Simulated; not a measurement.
# Tb4Zn4P6, r2SCAN: a self-consistent calculation at fixed positions

Program: an electronic-structure code (development build), plane waves with its own PAW datasets. The cell is a known structure type with other elements put in, then strained and with its atoms displaced. It was generated, and needn't be a real material.

## Input

Lengths are in Å, energies in eV and positions fractional. Keys for the starting density, mixing and convergence are left out.

```yaml
crystal:
  lattice:
    - [0.044225, 3.970841, 0.073089]
    - [7.744832, -1.901554, 0.100066]
    - [-1.063882, 1.811299, -8.961963]
  atoms:
    - { symbol: Tb, position: [0.337439, 0.883995, 0.32557] }
    - { symbol: Tb, position: [0.743068, 0.128322, 0.664148] }
    - { symbol: Tb, position: [0.372088, 0.7252, 0.94135] }
    - { symbol: Tb, position: [0.580456, 0.268322, 0.054152] }
    - { symbol: Zn, position: [0.039894, 0.757445, 0.698802] }
    - { symbol: Zn, position: [0.964516, 0.204591, 0.301819] }
    - { symbol: Zn, position: [0.417982, 0.51156, 0.671135] }
    - { symbol: Zn, position: [0.597025, 0.508956, 0.342202] }
    - { symbol: P, position: [0.08286, 0.040306, 0.906918] }
    - { symbol: P, position: [0.957146, 0.998309, 0.093324] }
    - { symbol: P, position: [0.114961, 0.525435, 0.233226] }
    - { symbol: P, position: [0.829642, 0.505246, 0.782503] }
    - { symbol: P, position: [0.356615, 0.203528, 0.456114] }
    - { symbol: P, position: [0.587735, 0.793708, 0.568097] }
kpoints:
  mp_grid: { grid: [5, 3, 2], shift: [0.5, 0.5, 0.0] }
magnetization:
  spin_polarized: false
scf:
  occupations: { method: fermi_dirac, width: 0.0209 }
  lower_state_search: standard
hamiltonian:
  pseudopotentials: { kind: paw }
  xc: r2scan
basis:
  ecutwfc: 500
```

## Result

- Free energy: -57671.1789 eV per cell, -4119.3699 eV per atom (its zero depends on the PAW datasets)
- Energy extrapolated to zero smearing: -57671.1545 eV per cell
- Valence electrons: 154
- k-points at the start of the run: 16
- Spin: not polarised

Electrons near each atom are the smooth valence density's integral over a sphere (radii in Å: Tb 1.40, Zn 1.40, P 1.39). The spheres may overlap, only waves up to 11 Å⁻¹ are summed, and the values aren't ionic charges.

| Atom | Electrons |
|---|---|
| Tb 1 | 16.89 |
| Tb 2 | 16.88 |
| Tb 3 | 16.88 |
| Tb 4 | 16.87 |
| Zn 5 | 11.74 |
| Zn 6 | 11.58 |
| Zn 7 | 11.71 |
| Zn 8 | 11.55 |
| P 9 | 5.32 |
| P 10 | 5.40 |
| P 11 | 4.82 |
| P 12 | 5.03 |
| P 13 | 4.70 |
| P 14 | 4.76 |

Long-wave Fourier components of the smooth valence density, as its integral over the cell times exp(-iG·r), in electrons:

| h k l | d, Å | Re | Im |
|---|---|---|---|
| 0 0 1 | 8.974 | -2.49 | 0.98 |
| 0 1 0 | 7.694 | 3.83 | 0.64 |
| 0 1 -1 | 6.280 | 10.8 | 3.77 |
| 0 1 1 | 5.482 | -15.4 | -4.58 |
| 0 0 2 | 4.487 | -17.4 | 0.38 |
| 0 1 -2 | 4.129 | 21.2 | -2.91 |
| 0 2 0 | 3.847 | -17.9 | -10.4 |
| 1 0 0 | 3.827 | -22.3 | -1.47 |
| 1 -1 0 | 3.743 | -18.0 | 3.13 |
| 1 -1 1 | 3.742 | -14.6 | -4.65 |
| 0 2 -1 | 3.725 | -39.2 | 4.91 |
| 1 0 1 | 3.720 | -13.3 | -0.63 |
| 0 1 2 | 3.664 | -16.2 | -3.97 |
| 0 2 1 | 3.373 | -0.76 | -1.94 |

This state isn't known to be the ground state.
